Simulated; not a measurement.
# O2NaNi, B3LYP: a self-consistent calculation at fixed positions

Program: an electronic-structure code (development build), plane waves with its own PAW datasets. The cell is a known structure type with other elements put in, at an estimated volume. It was generated, and needn't be a real material.

## Input

Lengths are in Å, energies in eV and positions fractional. Keys for the starting density, mixing and convergence are left out.

```yaml
crystal:
  lattice:
    - [0.0, 2.77479852, 0.0]
    - [2.73113904, -1.38739926, 0.0]
    - [-0.55277693, 1.38739926, -5.15689569]
  atoms:
    - { symbol: O, position: [0.278, 0.761, 0.205] }
    - { symbol: O, position: [0.722, 0.239, 0.795] }
    - { symbol: Na, position: [0.5, 0.5, 0.5] }
    - { symbol: Ni, position: [0.0, 0.0, 0.0], spin: 2.0 }
kpoints:
  mp_grid: { grid: [5, 4, 2], shift: [0, 0, 0] }
magnetization:
  spin_polarized: true
scf:
  occupations: { method: gaussian, width: 0.0614 }
hamiltonian:
  pseudopotentials: { kind: paw }
  xc: b3lyp
basis:
  ecutwfc: 420
```

## Result

The hybrid ran on the mesh above. Its free energy and density were then corrected to a 7×7×4 mesh, by adding the change that a BLYP run showed between the two meshes.

- Free energy: -8474.6259 eV per cell, -2118.6565 eV per atom (its zero depends on the PAW datasets)
- Valence electrons: 39
- k-points at the start of the run: 22
- Spin: collinear
- Total spin moment of the cell: about 1.0 μB

Electrons near each atom are the smooth valence density's integral over a sphere (radii in Å: O 0.95, Na 1.40, Ni 1.38). The spheres may overlap, only waves up to 11 Å⁻¹ are summed, and the values aren't ionic charges. The spin moments are the program's own, from other spheres that don't overlap.

| Atom | Electrons | Spin moment, μB |
|---|---|---|
| O 1 | 5.72 | 0.06 |
| O 2 | 5.72 | 0.06 |
| Na 3 | 8.69 | 0.00 |
| Ni 4 | 18.29 | 0.84 |

Long-wave Fourier components of the smooth valence density, as its integral over the cell times exp(-iG·r), in electrons:

| h k l | d, Å | Re | Im |
|---|---|---|---|
| 0 0 1 | 5.157 | 11.2 | 0.00 |
| 0 1 0 | 2.716 | 6.94 | 0.00 |
| 0 0 2 | 2.578 | 11.8 | 0.00 |
| 0 1 -1 | 2.516 | 11.0 | 0.00 |
| 1 0 0 | 2.430 | 4.61 | 0.00 |
| 1 -1 1 | 2.430 | 4.61 | 0.00 |
| 1 0 1 | 2.377 | 10.4 | 0.00 |
| 1 -1 0 | 2.377 | 10.4 | 0.00 |
| 0 1 1 | 2.304 | 24.4 | 0.00 |
| 1 0 -1 | 2.054 | 21.8 | 0.00 |
| 1 -1 2 | 2.054 | 21.8 | 0.00 |
| 0 1 -2 | 1.978 | 1.58 | 0.00 |
| 1 0 2 | 1.962 | 2.82 | 0.00 |
| 1 -1 -1 | 1.962 | 2.83 | 0.00 |

This state isn't known to be the ground state.
